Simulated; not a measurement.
# Ta2Br8, PBE: a self-consistent calculation at fixed positions

Program: an electronic-structure code (development build), plane waves with its own PAW datasets. The cell is a known structure type with other elements put in, then strained and with its atoms displaced. It was generated, and needn't be a real material.

## Input

Lengths are in Å, energies in eV and positions fractional. Keys for the starting density, mixing and convergence are left out.

```yaml
crystal:
  lattice:
    - [0.174845, 7.037655, -0.162803]
    - [3.961177, -3.524436, 4.732059]
    - [4.364094, 3.734088, -4.620438]
  atoms:
    - { symbol: Ta, position: [0.267915, 0.026712, 0.028749] }
    - { symbol: Ta, position: [0.786561, 0.997318, 0.012641] }
    - { symbol: Br, position: [0.184344, 0.230112, 0.818748] }
    - { symbol: Br, position: [0.774769, 0.730014, 0.206941] }
    - { symbol: Br, position: [0.292919, 0.747784, 0.672526] }
    - { symbol: Br, position: [0.230871, 0.256159, 0.317808] }
    - { symbol: Br, position: [0.732642, 0.263181, 0.29272] }
    - { symbol: Br, position: [0.73159, 0.741208, 0.693994] }
    - { symbol: Br, position: [0.750254, 0.258697, 0.822939] }
    - { symbol: Br, position: [0.295983, 0.747067, 0.174033] }
kpoints:
  mp_grid: { grid: [4, 3, 3], shift: [0.5, 0.0, 0.5] }
magnetization:
  spin_polarized: false
scf:
  occupations: { method: fermi_dirac }
  lower_state_search: "off"
hamiltonian:
  pseudopotentials: { kind: paw }
  xc: pbe
basis:
  ecutwfc: 420
```

## Result

- Free energy: -42135.7823 eV per cell, -4213.5782 eV per atom (its zero depends on the PAW datasets)
- Energy extrapolated to zero smearing: -42135.7669 eV per cell
- Valence electrons: 82
- k-points at the start of the run: 18
- Spin: not polarised

Electrons near each atom are the smooth valence density's integral over a sphere (radii in Å: Ta 1.40, Br 1.40). The spheres may overlap, only waves up to 11 Å⁻¹ are summed, and the values aren't ionic charges.

| Atom | Electrons |
|---|---|
| Ta 1 | 11.17 |
| Ta 2 | 11.32 |
| Br 3 | 6.27 |
| Br 4 | 6.07 |
| Br 5 | 6.08 |
| Br 6 | 6.34 |
| Br 7 | 6.26 |
| Br 8 | 6.13 |
| Br 9 | 6.09 |
| Br 10 | 6.11 |

Long-wave Fourier components of the smooth valence density, as its integral over the cell times exp(-iG·r), in electrons:

| h k l | d, Å | Re | Im |
|---|---|---|---|
| 0 0 1 | 6.195 | 21.7 | -3.13 |
| 0 1 0 | 6.136 | 19.7 | -1.31 |
| 1 -1 1 | 5.712 | -2.38 | -0.34 |
| 1 0 1 | 5.502 | 1.43 | 1.32 |
| 1 0 0 | 5.457 | 0.67 | 0.64 |
| 1 -1 0 | 5.242 | 2.90 | 2.63 |
| 0 1 -1 | 4.592 | 19.0 | -1.53 |
| 0 1 1 | 4.159 | 16.5 | -3.87 |
| 1 -1 2 | 3.603 | 0.21 | 1.13 |
| 2 -1 1 | 3.513 | -13.7 | 3.14 |
| 1 -2 1 | 3.505 | 2.55 | 0.11 |
| 1 1 0 | 3.453 | -0.01 | -4.40 |
| 1 0 2 | 3.438 | -1.49 | 0.49 |
| 1 0 -1 | 3.405 | 2.43 | 0.06 |

This state isn't known to be the ground state.
